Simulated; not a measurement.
# LaI2, PBE: a self-consistent calculation at fixed positions

Program: an electronic-structure code (development build), plane waves with its own PAW datasets. The cell matches entry 1529708 of the Crystallography Open Database, at 1.017 times its volume per atom.

## Input

Lengths are in Å, energies in eV and positions fractional. Keys for the starting density, mixing and convergence are left out.

```yaml
crystal:
  lattice:
    - [0.0, 3.944468, 0.0]
    - [3.944468, 0.0, 0.0]
    - [1.972234, 1.972234, -7.025014]
  atoms:
    - { symbol: La, position: [0.0, 0.0, 0.0] }
    - { symbol: I, position: [0.365, 0.365, 0.27] }
    - { symbol: I, position: [0.635, 0.635, 0.73] }
kpoints:
  mp_grid: { grid: [5, 5, 3], shift: [0.0, 0.0, 0.0] }
magnetization:
  spin_polarized: false
scf:
  occupations: { method: fermi_dirac }
  lower_state_search: "off"
hamiltonian:
  pseudopotentials: { kind: paw }
  xc: pbe
basis:
  ecutwfc: 420
```

## Result

- Free energy: -21280.1659 eV per cell, -7093.3886 eV per atom (its zero depends on the PAW datasets)
- Energy extrapolated to zero smearing: -21280.1348 eV per cell
- Valence electrons: 45
- k-points at the start of the run: 24
- Spin: not polarised

Electrons near each atom are the smooth valence density's integral over a sphere (radii in Å: La 1.40, I 1.40). The spheres may overlap, only waves up to 11 Å⁻¹ are summed, and the values aren't ionic charges.

| Atom | Electrons |
|---|---|
| La 1 | 8.20 |
| I 2 | 15.13 |
| I 3 | 15.13 |

Long-wave Fourier components of the smooth valence density, as its integral over the cell times exp(-iG·r), in electrons:

| h k l | d, Å | Re | Im |
|---|---|---|---|
| 0 0 1 | 7.025 | 5.00 | 0.00 |
| 0 1 0 | 3.798 | -10.4 | 0.00 |
| 0 1 1 | 3.798 | -10.4 | 0.00 |
| 1 0 0 | 3.798 | -10.4 | 0.00 |
| 1 0 1 | 3.798 | -10.4 | 0.00 |
| 0 0 2 | 3.513 | -17.0 | 0.00 |
| 0 1 2 | 3.017 | 20.9 | 0.00 |
| 0 1 -1 | 3.017 | 20.9 | 0.00 |
| 1 0 2 | 3.017 | 20.9 | 0.00 |
| 1 0 -1 | 3.017 | 20.9 | 0.00 |
| 1 1 1 | 2.789 | 22.3 | 0.00 |
| 1 -1 0 | 2.789 | 22.3 | 0.00 |
| 1 1 0 | 2.592 | 0.75 | 0.00 |
| 1 1 2 | 2.592 | 0.75 | 0.00 |

This state isn't known to be the ground state.
